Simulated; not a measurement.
# Pb2F2Cl2, BLYP: a self-consistent calculation at fixed positions

Program: an electronic-structure code (development build), plane waves with its own PAW datasets. The cell matches entry 1536802 of the Crystallography Open Database, at 1.010 times its volume per atom.

## Input

Lengths are in Å, energies in eV and positions fractional. Keys for the starting density, mixing and convergence are left out.

```yaml
crystal:
  lattice:
    - [4.1196522, 0.0, 0.0]
    - [0.0, 4.1196522, 0.0]
    - [0.0, 0.0, 7.2500742]
  atoms:
    - { symbol: Pb, position: [0.25, 0.25, 0.2055] }
    - { symbol: Pb, position: [0.75, 0.75, 0.7945] }
    - { symbol: F, position: [0.75, 0.25, 0.0] }
    - { symbol: F, position: [0.25, 0.75, 0.0] }
    - { symbol: Cl, position: [0.25, 0.25, 0.6485] }
    - { symbol: Cl, position: [0.75, 0.75, 0.3515] }
kpoints:
  mp_grid: { grid: [5, 5, 3], shift: [0.0, 0.0, 0.5] }
magnetization:
  spin_polarized: false
scf:
  occupations: { method: fermi_dirac }
hamiltonian:
  pseudopotentials: { kind: paw }
  xc: blyp
basis:
  ecutwfc: 420
```

## Result

- Free energy: -27665.5643 eV per cell, -4610.9274 eV per atom (its zero depends on the PAW datasets)
- Energy extrapolated to zero smearing: -27665.5643 eV per cell
- Valence electrons: 56
- k-points at the start of the run: 12
- Spin: not polarised

Electrons near each atom are the smooth valence density's integral over a sphere (radii in Å: Pb 1.40, F 0.96, Cl 1.28). The spheres may overlap, only waves up to 11 Å⁻¹ are summed, and the values aren't ionic charges.

| Atom | Electrons |
|---|---|
| Pb 1 | 11.73 |
| Pb 2 | 11.73 |
| F 3 | 6.68 |
| F 4 | 6.68 |
| Cl 5 | 6.21 |
| Cl 6 | 6.21 |

Long-wave Fourier components of the smooth valence density, as its integral over the cell times exp(-iG·r), in electrons:

| h k l | d, Å | Re | Im |
|---|---|---|---|
| 0 0 1 | 7.250 | 12.7 | 0.00 |
| 0 0 2 | 3.625 | -5.48 | 0.00 |
| 0 1 1 | 3.582 | -9.62 | 0.00 |
| 0 1 -1 | 3.582 | 9.62 | 0.00 |
| 1 0 1 | 3.582 | -9.62 | 0.00 |
| 1 0 -1 | 3.582 | 9.62 | 0.00 |
| 1 1 0 | 2.913 | -10.4 | 0.00 |
| 1 -1 0 | 2.913 | 10.4 | 0.00 |
| 0 1 2 | 2.721 | -12.9 | 0.00 |
| 0 1 -2 | 2.721 | 12.9 | 0.00 |
| 1 0 2 | 2.721 | -12.9 | 0.00 |
| 1 0 -2 | 2.721 | 12.9 | 0.00 |
| 1 1 1 | 2.703 | 10.3 | 0.00 |
| 1 1 -1 | 2.703 | 10.3 | 0.00 |

This state isn't known to be the ground state.
